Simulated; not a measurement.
# Pd6Cs4Tm2, r2SCAN: a self-consistent calculation at fixed positions

Program: an electronic-structure code (development build), plane waves with its own PAW datasets. The cell is a known structure type with other elements put in, at an estimated volume. It was generated, and needn't be a real material.

## Input

Lengths are in Å, energies in eV and positions fractional. Keys for the starting density, mixing and convergence are left out.

```yaml
crystal:
  lattice:
    - [6.382491, 3.6932, 0.0]
    - [6.382491, -3.6932, 0.0]
    - [0.0, 0.0, -6.252764]
  atoms:
    - { symbol: Pd, position: [0.946, 0.054, 0.979] }
    - { symbol: Pd, position: [0.054, 0.946, 0.479] }
    - { symbol: Cs, position: [0.6565, 0.9843, 0.693] }
    - { symbol: Cs, position: [0.3435, 0.0157, 0.193] }
    - { symbol: Cs, position: [0.0157, 0.3435, 0.693] }
    - { symbol: Cs, position: [0.9843, 0.6565, 0.193] }
    - { symbol: Tm, position: [0.291, 0.709, 0.795] }
    - { symbol: Tm, position: [0.709, 0.291, 0.295] }
    - { symbol: Pd, position: [0.4223, 0.3339, 0.0] }
    - { symbol: Pd, position: [0.5777, 0.6661, 0.5] }
    - { symbol: Pd, position: [0.6661, 0.5777, 0.0] }
    - { symbol: Pd, position: [0.3339, 0.4223, 0.5] }
kpoints:
  mp_grid: { grid: [3, 3, 3], shift: [0.5, 0.5, 0.5] }
magnetization:
  spin_polarized: false
scf:
  occupations: { method: cold, width: 0.0188 }
hamiltonian:
  pseudopotentials: { kind: paw }
  xc: r2scan
basis:
  ecutwfc: 500
```

## Result

- Free energy: -90498.7111 eV per cell, -7541.5593 eV per atom (its zero depends on the PAW datasets)
- Energy extrapolated to zero smearing: -90498.7121 eV per cell
- Valence electrons: 190
- k-points at the start of the run: 8
- Spin: not polarised

Electrons near each atom are the smooth valence density's integral over a sphere (radii in Å: Pd 1.40, Cs 1.40, Tm 1.40). The spheres may overlap, only waves up to 11 Å⁻¹ are summed, and the values aren't ionic charges.

| Atom | Electrons |
|---|---|
| Pd 1 | 17.40 |
| Pd 2 | 17.40 |
| Cs 3 | 6.78 |
| Cs 4 | 6.78 |
| Cs 5 | 6.78 |
| Cs 6 | 6.78 |
| Tm 7 | 21.10 |
| Tm 8 | 21.10 |
| Pd 9 | 17.36 |
| Pd 10 | 17.36 |
| Pd 11 | 17.36 |
| Pd 12 | 17.36 |

Long-wave Fourier components of the smooth valence density, as its integral over the cell times exp(-iG·r), in electrons:

| h k l | d, Å | Re | Im |
|---|---|---|---|
| 0 1 0 | 6.393 | -19.0 | 0.00 |
| 1 0 0 | 6.393 | -19.0 | 0.00 |
| 1 1 0 | 6.383 | 59.5 | 0.00 |
| 0 1 1 | 4.470 | -26.5 | -8.53 |
| 0 1 -1 | 4.470 | 26.5 | -8.53 |
| 1 0 1 | 4.470 | 26.5 | 8.53 |
| 1 0 -1 | 4.470 | -26.5 | 8.53 |
| 1 -1 0 | 3.693 | 28.7 | 0.00 |
| 2 1 0 | 3.687 | 42.7 | 0.00 |
| 1 2 0 | 3.687 | 42.7 | 0.00 |
| 0 2 0 | 3.197 | -3.60 | 0.00 |
| 2 0 0 | 3.197 | -3.60 | 0.00 |
| 2 2 0 | 3.191 | 5.81 | 0.00 |
| 1 -1 1 | 3.180 | -28.4 | -10.2 |

This state isn't known to be the ground state.
